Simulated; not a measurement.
# HGeSrGa, PBE: a self-consistent calculation at fixed positions

Program: an electronic-structure code (development build), plane waves with its own PAW datasets. The cell matches entry 4124021 of the Crystallography Open Database, at 1.024 times its volume per atom.

## Input

Lengths are in Å, energies in eV and positions fractional. Keys for the starting density, mixing and convergence are left out.

```yaml
crystal:
  lattice:
    - [2.141854, 3.709799, 0.0]
    - [-2.141854, 3.709799, 0.0]
    - [0.0, 0.0, 5.060283]
  atoms:
    - { symbol: H, position: [0.6667, 0.6666, 0.9067] }
    - { symbol: Ge, position: [0.3333, 0.3334, 0.4352] }
    - { symbol: Sr, position: [0.0, 0.0, 0.0] }
    - { symbol: Ga, position: [0.6667, 0.6666, 0.5567] }
kpoints:
  mp_grid: { grid: [5, 5, 4], shift: [0.0, 0.0, 0.5] }
magnetization:
  spin_polarized: false
scf:
  occupations: { method: gaussian, width: 0.0458 }
  lower_state_search: "off"
hamiltonian:
  pseudopotentials: { kind: paw }
  xc: pbe
basis:
  ecutwfc: 420
```

## Result

- Free energy: -11639.9766 eV per cell, -2909.9941 eV per atom (its zero depends on the PAW datasets)
- Energy extrapolated to zero smearing: -11639.9766 eV per cell
- Valence electrons: 38
- k-points at the start of the run: 30
- Spin: not polarised

Electrons near each atom are the smooth valence density's integral over a sphere (radii in Å: H 0.66, Ge 1.40, Sr 1.40, Ga 1.40). The spheres may overlap, only waves up to 11 Å⁻¹ are summed, and the values aren't ionic charges.

| Atom | Electrons |
|---|---|
| H 1 | 0.67 |
| Ge 2 | 13.04 |
| Sr 3 | 8.06 |
| Ga 4 | 12.19 |

Long-wave Fourier components of the smooth valence density, as its integral over the cell times exp(-iG·r), in electrons:

| h k l | d, Å | Re | Im |
|---|---|---|---|
| 0 0 1 | 5.060 | -13.6 | -0.41 |
| 0 1 0 | 3.710 | -5.19 | 0.00 |
| 1 0 0 | 3.710 | -5.18 | 0.00 |
| 1 1 0 | 3.710 | -5.18 | 0.00 |
| 0 1 1 | 2.992 | 6.55 | 1.01 |
| 0 1 -1 | 2.992 | 19.4 | 0.70 |
| 1 0 1 | 2.992 | 6.54 | 1.01 |
| 1 0 -1 | 2.992 | 19.4 | 0.70 |
| 1 1 1 | 2.992 | 19.4 | -0.70 |
| 1 1 -1 | 2.992 | 6.54 | -1.01 |
| 0 0 2 | 2.530 | 16.0 | 1.49 |
| 1 -1 0 | 2.142 | 18.1 | 0.00 |
| 1 2 0 | 2.142 | 18.1 | 0.00 |
| 2 1 0 | 2.142 | 18.1 | 0.00 |

This state isn't known to be the ground state.
